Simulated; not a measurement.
# TbMn2Sb2, PBE with spin-orbit coupling: a self-consistent calculation at fixed positions

Program: an electronic-structure code (development build), plane waves with its own PAW datasets. The cell is a known structure type with other elements put in, at an estimated volume. It was generated, and needn't be a real material.

## Input

Lengths are in Å, energies in eV and positions fractional. Keys for the starting density, mixing and convergence are left out.

```yaml
crystal:
  lattice:
    - [4.63188023, 0.0, 0.0]
    - [-2.31593961, 4.01132887, 0.0]
    - [0.0, 0.0, 7.61976053]
  atoms:
    - { symbol: Tb, position: [0.0, 0.0, 0.0], spin: 6, spin_axis: [0.0, 0.0, 1.0] }
    - { symbol: Mn, position: [0.3333, 0.6667, 0.62], spin: -4.5, spin_axis: [0.0, 0.0, 1.0] }
    - { symbol: Mn, position: [0.6667, 0.3333, 0.38], spin: 4.5, spin_axis: [0.0, 0.0, 1.0] }
    - { symbol: Sb, position: [0.3333, 0.6667, 0.26] }
    - { symbol: Sb, position: [0.6667, 0.3333, 0.74] }
kpoints:
  mp_grid: { grid: [5, 5, 3], shift: [0.0, 0.0, 0.0] }
magnetization:
  noncollinear: true
  spin_orbit: true
scf:
  occupations: { method: fermi_dirac }
hamiltonian:
  pseudopotentials: { kind: paw_fr }
  xc: pbe
basis:
  ecutwfc: 420
```

## Result

The moments were held by a constraint that the input above leaves out: spin_locking {"lock_directions": true}.

- Free energy: -30727.8207 eV per cell, -6145.5641 eV per atom (its zero depends on the PAW datasets)
- Energy extrapolated to zero smearing: -30727.6711 eV per cell
- Valence electrons: 79
- k-points at the start of the run: 40
- Spin: spinor wavefunctions
- Total spin moment of the cell: about (0.0, 0.0, 5.6) μB

Electrons near each atom are the smooth valence density's integral over a sphere (radii in Å: Tb 1.40, Mn 1.40, Sb 1.40). The spheres may overlap, only waves up to 11 Å⁻¹ are summed, and the values aren't ionic charges. The spin moments are the program's own, under a smooth weight round each atom that overlaps its neighbours', so an atom can show some of a neighbour's spin and they needn't add up to the total.

| Atom | Electrons | Spin moment (x, y, z), μB |
|---|---|---|
| Tb 1 | 16.63 | 0.00, 0.00, 5.33 |
| Mn 2 | 13.96 | 0.00, 0.00, -3.67 |
| Mn 3 | 13.96 | 0.00, 0.00, 3.66 |
| Sb 4 | 13.24 | 0.00, 0.00, 0.00 |
| Sb 5 | 13.24 | 0.00, 0.00, -0.02 |

Long-wave Fourier components of the smooth valence density, as its integral over the cell times exp(-iG·r), in electrons:

| h k l | d, Å | Re | Im |
|---|---|---|---|
| 0 0 1 | 7.620 | -4.96 | 0.00 |
| 0 1 0 | 4.011 | -9.01 | 0.00 |
| 1 0 0 | 4.011 | -9.01 | 0.00 |
| 1 -1 0 | 4.011 | -9.04 | 0.00 |
| 0 0 2 | 3.810 | -6.07 | 0.00 |
| 0 1 1 | 3.550 | 25.8 | 0.00 |
| 0 1 -1 | 3.550 | 17.7 | 0.00 |
| 1 0 1 | 3.550 | 17.7 | 0.00 |
| 1 0 -1 | 3.550 | 25.8 | 0.00 |
| 1 -1 1 | 3.550 | 25.8 | 0.00 |
| 1 -1 -1 | 3.550 | 17.7 | 0.00 |
| 0 1 2 | 2.763 | 33.5 | 0.00 |
| 0 1 -2 | 2.763 | 3.29 | 0.00 |
| 1 0 2 | 2.763 | 3.29 | 0.00 |

An open f shell has many self-consistent states, and a run often ends in a higher one.
